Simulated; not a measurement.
# Cu2H2, a composed functional: a self-consistent calculation at fixed positions

Program: an electronic-structure code (development build), plane waves with its own PAW datasets. The cell is strained, with displaced atoms. It was generated, and needn't be a real material.

## Input

Lengths are in Å, energies in eV and positions fractional. Keys for the starting density, mixing and convergence are left out.

```yaml
crystal:
  lattice:
    - [1.510219, 2.589082, 0.113132]
    - [-1.422275, 2.538308, 0.117409]
    - [-0.006822, 0.212284, 4.615387]
  atoms:
    - { symbol: Cu, position: [0.356405, 0.340971, 0.998471], spin: 1.0 }
    - { symbol: Cu, position: [0.667679, 0.651541, 0.506527], spin: 1.0 }
    - { symbol: H, position: [0.383198, 0.33756, 0.363054] }
    - { symbol: H, position: [0.713032, 0.649106, 0.887785] }
kpoints:
  mp_grid: { grid: [4, 4, 2], shift: [0, 0, 0] }
magnetization:
  spin_polarized: true
scf:
  occupations: { method: fermi_dirac, width: 0.0251 }
hamiltonian:
  pseudopotentials: { kind: paw }
  xc: { exchange: pbesol, correlation: pbesol, exx: { coeff: 0.385 } }
basis:
  ecutwfc: 420
```

## Result

The hybrid ran on the mesh above. Its free energy and density were then corrected to a 7×7×4 mesh, by adding the change that a PBEsol run showed between the two meshes.

- Free energy: -13238.6205 eV per cell, -3309.6551 eV per atom (its zero depends on the PAW datasets)
- Valence electrons: 40
- k-points at the start of the run: 20
- Spin: collinear, with every site's spin moment under 0.01 μB

Electrons near each atom are the smooth valence density's integral over a sphere (radii in Å: Cu 1.40, H 0.66). The spheres may overlap, only waves up to 11 Å⁻¹ are summed, and the values aren't ionic charges.

| Atom | Electrons |
|---|---|
| Cu 1 | 18.63 |
| Cu 2 | 18.54 |
| H 3 | 0.70 |
| H 4 | 0.70 |

Long-wave Fourier components of the smooth valence density, as the integral over the cell of the density times exp(-iG·r), in electrons:

| h k l | d, Å | Re | Im |
|---|---|---|---|
| 0 0 1 | 4.601 | 0.10 | 0.76 |
| 1 0 0 | 2.581 | -15.7 | 1.33 |
| 1 1 0 | 2.554 | -10.5 | 0.65 |
| 0 1 0 | 2.505 | -15.6 | -0.38 |
| 1 1 1 | 2.325 | 2.07 | 22.6 |
| 0 0 2 | 2.301 | 25.3 | 0.24 |
| 1 0 1 | 2.292 | -2.38 | -20.4 |
| 0 1 1 | 2.247 | -0.51 | -20.4 |
| 1 0 -1 | 2.213 | -0.46 | -19.7 |
| 0 1 -1 | 2.156 | 1.30 | -19.2 |
| 1 1 -1 | 2.152 | 0.04 | 22.2 |
| 1 1 2 | 1.792 | -8.89 | 0.35 |
| 1 0 2 | 1.754 | -10.6 | 0.90 |
| 0 1 2 | 1.738 | -10.5 | -0.19 |

This state isn't known to be the ground state.
